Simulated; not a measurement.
# SrBr2, r2SCAN: a self-consistent calculation at fixed positions

Program: an electronic-structure code (development build), plane waves with its own PAW datasets. The cell is a known structure type with other elements put in, at an estimated volume. It was generated, and needn't be a real material.

## Input

Lengths are in Å, energies in eV and positions fractional. Keys for the starting density, mixing and convergence are left out.

```yaml
crystal:
  lattice:
    - [0.0, 3.642277, 3.642277]
    - [3.642277, 0.0, 3.642277]
    - [3.642277, 3.642277, 0.0]
  atoms:
    - { symbol: Sr, position: [0.0, 0.0, 0.0] }
    - { symbol: Br, position: [0.25, 0.25, 0.25] }
    - { symbol: Br, position: [0.75, 0.75, 0.75] }
kpoints:
  mp_grid: { grid: [4, 4, 4], shift: [0.0, 0.0, 0.0] }
magnetization:
  spin_polarized: false
scf:
  occupations: { method: fermi_dirac }
  lower_state_search: "off"
hamiltonian:
  pseudopotentials: { kind: paw }
  xc: r2scan
basis:
  ecutwfc: 500
```

## Result

- Free energy: -9148.0405 eV per cell, -3049.3468 eV per atom (its zero depends on the PAW datasets)
- Energy extrapolated to zero smearing: -9148.0405 eV per cell
- Valence electrons: 24
- k-points at the start of the run: 8
- Spin: not polarised

Electrons near each atom are the smooth valence density's integral over a sphere (radii in Å: Sr 1.40, Br 1.40). The spheres may overlap, only waves up to 11 Å⁻¹ are summed, and the values aren't ionic charges.

| Atom | Electrons |
|---|---|
| Sr 1 | 7.96 |
| Br 2 | 6.17 |
| Br 3 | 6.17 |

Long-wave Fourier components of the smooth valence density, as the integral over the cell of the density times exp(-iG·r), in electrons:

| h k l | d, Å | Re | Im |
|---|---|---|---|
| 0 0 1 | 4.206 | 6.28 | 0.00 |
| 0 1 0 | 4.206 | 6.28 | 0.00 |
| 1 0 0 | 4.206 | 6.28 | 0.00 |
| 1 1 1 | 4.206 | 6.28 | 0.00 |
| 0 1 1 | 3.642 | -2.26 | 0.00 |
| 1 0 1 | 3.642 | -2.26 | 0.00 |
| 1 1 0 | 3.642 | -2.26 | 0.00 |
| 0 1 -1 | 2.575 | 7.91 | 0.00 |
| 1 0 -1 | 2.575 | 7.91 | 0.00 |
| 1 1 2 | 2.575 | 7.91 | 0.00 |
| 1 2 1 | 2.575 | 7.91 | 0.00 |
| 1 -1 0 | 2.575 | 7.91 | 0.00 |
| 2 1 1 | 2.575 | 7.91 | 0.00 |
| 0 1 2 | 2.196 | 2.86 | 0.00 |

This state isn't known to be the ground state.
